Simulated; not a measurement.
# Se7Ga4Cd2, a composed functional: a self-consistent calculation at fixed positions

Program: an electronic-structure code (development build), plane waves with its own PAW datasets. The cell is a crystal's, with a point defect. It was generated, and needn't be a real material.

## Input

Lengths are in Å, energies in eV and positions fractional. Keys for the starting density, mixing and convergence are left out.

```yaml
crystal:
  lattice:
    - [-2.786709, 2.94516, 5.29352]
    - [5.65377, -0.00526, 0.045821]
    - [2.776189, 8.630204, -5.189282]
  atoms:
    - { symbol: Se, position: [0.320859, 0.363463, 0.071554] }
    - { symbol: Se, position: [0.828244, 0.392485, 0.553585] }
    - { symbol: Se, position: [0.161729, 0.126084, 0.436038] }
    - { symbol: Se, position: [0.675621, 0.1325, 0.93845] }
    - { symbol: Se, position: [0.075271, 0.882725, 0.812062] }
    - { symbol: Se, position: [0.560144, 0.888141, 0.30371] }
    - { symbol: Se, position: [0.417482, 0.611616, 0.688041] }
    - { symbol: Ga, position: [0.120245, 0.22637, 0.629976] }
    - { symbol: Ga, position: [0.616626, 0.244466, 0.123691] }
    - { symbol: Ga, position: [0.265206, 0.513412, 0.257019] }
    - { symbol: Ga, position: [0.753863, 0.508326, 0.756658] }
    - { symbol: Cd, position: [0.000338, 0.022274, 0.99] }
    - { symbol: Cd, position: [0.497266, 0.991442, 0.491539] }
kpoints:
  mp_grid: { grid: [3, 4, 2], shift: [0.5, 0.0, 0.0] }
magnetization:
  spin_polarized: false
scf:
  occupations: { method: gaussian, width: 0.0184 }
  lower_state_search: "off"
hamiltonian:
  pseudopotentials: { kind: paw }
  xc: { exchange: { b88: 0.12, pbe: 0.88 }, correlation: lyp }
basis:
  ecutwfc: 420
```

## Result

- Free energy: -69940.1795 eV per cell, -5380.0138 eV per atom (its zero depends on the PAW datasets)
- Energy extrapolated to zero smearing: -69940.1795 eV per cell
- Valence electrons: 204
- k-points at the start of the run: 14
- Spin: not polarised

Electrons near each atom are the smooth valence density's integral over a sphere (radii in Å: Se 1.40, Ga 1.40, Cd 1.40). The spheres may overlap, only waves up to 11 Å⁻¹ are summed, and the values aren't ionic charges.

| Atom | Electrons |
|---|---|
| Se 1 | 15.22 |
| Se 2 | 15.07 |
| Se 3 | 15.17 |
| Se 4 | 15.22 |
| Se 5 | 15.25 |
| Se 6 | 15.30 |
| Se 7 | 15.14 |
| Ga 8 | 12.33 |
| Ga 9 | 12.28 |
| Ga 10 | 12.07 |
| Ga 11 | 12.08 |
| Cd 12 | 18.96 |
| Cd 13 | 19.04 |

Long-wave Fourier components of the smooth valence density, as its integral over the cell times exp(-iG·r), in electrons:

| h k l | d, Å | Re | Im |
|---|---|---|---|
| 0 0 1 | 10.077 | -5.37 | 12.6 |
| 1 0 0 | 6.072 | -12.4 | -8.54 |
| 1 0 -1 | 5.289 | 25.5 | -17.2 |
| 1 0 1 | 5.116 | -0.88 | 36.5 |
| 0 0 2 | 5.038 | 19.6 | -7.52 |
| 0 1 0 | 5.020 | 23.0 | -33.8 |
| 0 1 1 | 4.961 | -4.21 | -17.1 |
| 1 -1 -1 | 4.953 | 0.25 | -17.4 |
| 1 -1 0 | 4.936 | 5.06 | 12.8 |
| 0 1 -1 | 4.137 | 13.4 | 0.82 |
| 1 -1 -2 | 4.076 | -11.9 | -1.82 |
| 1 -1 1 | 4.048 | 43.6 | -0.10 |
| 0 1 2 | 4.040 | 18.0 | -1.16 |
| 1 0 -2 | 3.951 | 16.2 | -2.70 |

This state isn't known to be the ground state.
